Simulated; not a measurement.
# Sr3O7Ti2, a composed functional +U: a self-consistent calculation at fixed positions

Program: an electronic-structure code (development build), plane waves with its own PAW datasets. The cell is a slab in vacuum. It was generated, and needn't be a real material.

## Input

Lengths are in Å, energies in eV and positions fractional. Keys for the starting density, mixing and convergence are left out.

```yaml
crystal:
  lattice:
    - [3.922452, 0.0, 0.0]
    - [1.960973, -10.443355, 0.0]
    - [0.0, 0.0, 19.708599]
  atoms:
    - { symbol: Sr, position: [0.54006, 0.989355, 0.035319] }
    - { symbol: O, position: [0.013845, 0.975222, 0.113464] }
    - { symbol: Sr, position: [0.715635, 0.544565, 0.188146] }
    - { symbol: Sr, position: [0.292446, 0.367645, 0.055568] }
    - { symbol: O, position: [0.854933, 0.324802, 0.163277] }
    - { symbol: O, position: [0.200358, 0.608099, 0.06997] }
    - { symbol: O, position: [0.883155, 0.17396, 0.046723] }
    - { symbol: O, position: [0.434594, 0.138297, 0.147195] }
    - { symbol: O, position: [0.172662, 0.812818, 0.013016] }
    - { symbol: O, position: [0.597827, 0.789129, 0.111239] }
    - { symbol: Ti, position: [0.941203, 0.135717, 0.136269] }
    - { symbol: Ti, position: [0.139749, 0.777649, 0.102395] }
kpoints:
  mp_grid: { grid: [5, 2, 1], shift: [0.0, 0.0, 0.0] }
magnetization:
  spin_polarized: false
scf:
  occupations: { method: fermi_dirac }
  lower_state_search: "off"
hamiltonian:
  pseudopotentials: { kind: paw }
  xc: { exchange: b88, correlation: pbe }
  hubbard:
    projectors: all-electron-ortho-atomic
    sites: [{ species: Ti, l: d, u_eff: 6.55 }]
basis:
  ecutwfc: 420
```

## Result

- Free energy: -19662.4969 eV per cell, -1638.5414 eV per atom (its zero depends on the PAW datasets)
- Energy extrapolated to zero smearing: -19662.4584 eV per cell
- Valence electrons: 96
- k-points at the start of the run: 6
- Spin: not polarised

Electrons near each atom are the smooth valence density's integral over a sphere (radii in Å: Sr 1.40, O 0.95, Ti 1.40). The spheres may overlap, only waves up to 11 Å⁻¹ are summed, and the values aren't ionic charges.

| Atom | Electrons |
|---|---|
| Sr 1 | 8.11 |
| O 2 | 5.85 |
| Sr 3 | 8.05 |
| Sr 4 | 7.98 |
| O 5 | 5.59 |
| O 6 | 5.58 |
| O 7 | 5.70 |
| O 8 | 5.71 |
| O 9 | 5.61 |
| O 10 | 5.73 |
| Ti 11 | 12.22 |
| Ti 12 | 11.96 |

Eigenvalues of the Hubbard occupation matrices (for one spin):

- Ti 11 3d: 0.15 0.16 0.18 0.26 0.31
- Ti 12 3d: 0.14 0.16 0.18 0.28 0.33

Long-wave Fourier components of the smooth valence density, as its integral over the cell times exp(-iG·r), in electrons:

| h k l | d, Å | Re | Im |
|---|---|---|---|
| 0 0 1 | 19.709 | 72.6 | -52.9 |
| 0 1 0 | 10.443 | 12.6 | -0.16 |
| 0 0 2 | 9.854 | 22.4 | -69.7 |
| 0 1 1 | 9.228 | 10.1 | -1.10 |
| 0 1 -1 | 9.228 | 16.5 | 5.57 |
| 0 1 2 | 7.167 | 9.45 | -3.03 |
| 0 1 -2 | 7.167 | 13.0 | 16.4 |
| 0 0 3 | 6.569 | -16.0 | -48.3 |
| 0 1 3 | 5.561 | 6.48 | -6.09 |
| 0 1 -3 | 5.561 | -1.88 | 20.8 |
| 0 2 0 | 5.222 | -7.85 | -4.63 |
| 0 2 1 | 5.048 | -14.4 | 2.82 |
| 0 2 -1 | 5.048 | -0.69 | -4.07 |
| 0 0 4 | 4.927 | -23.4 | -16.2 |

This state isn't known to be the ground state.
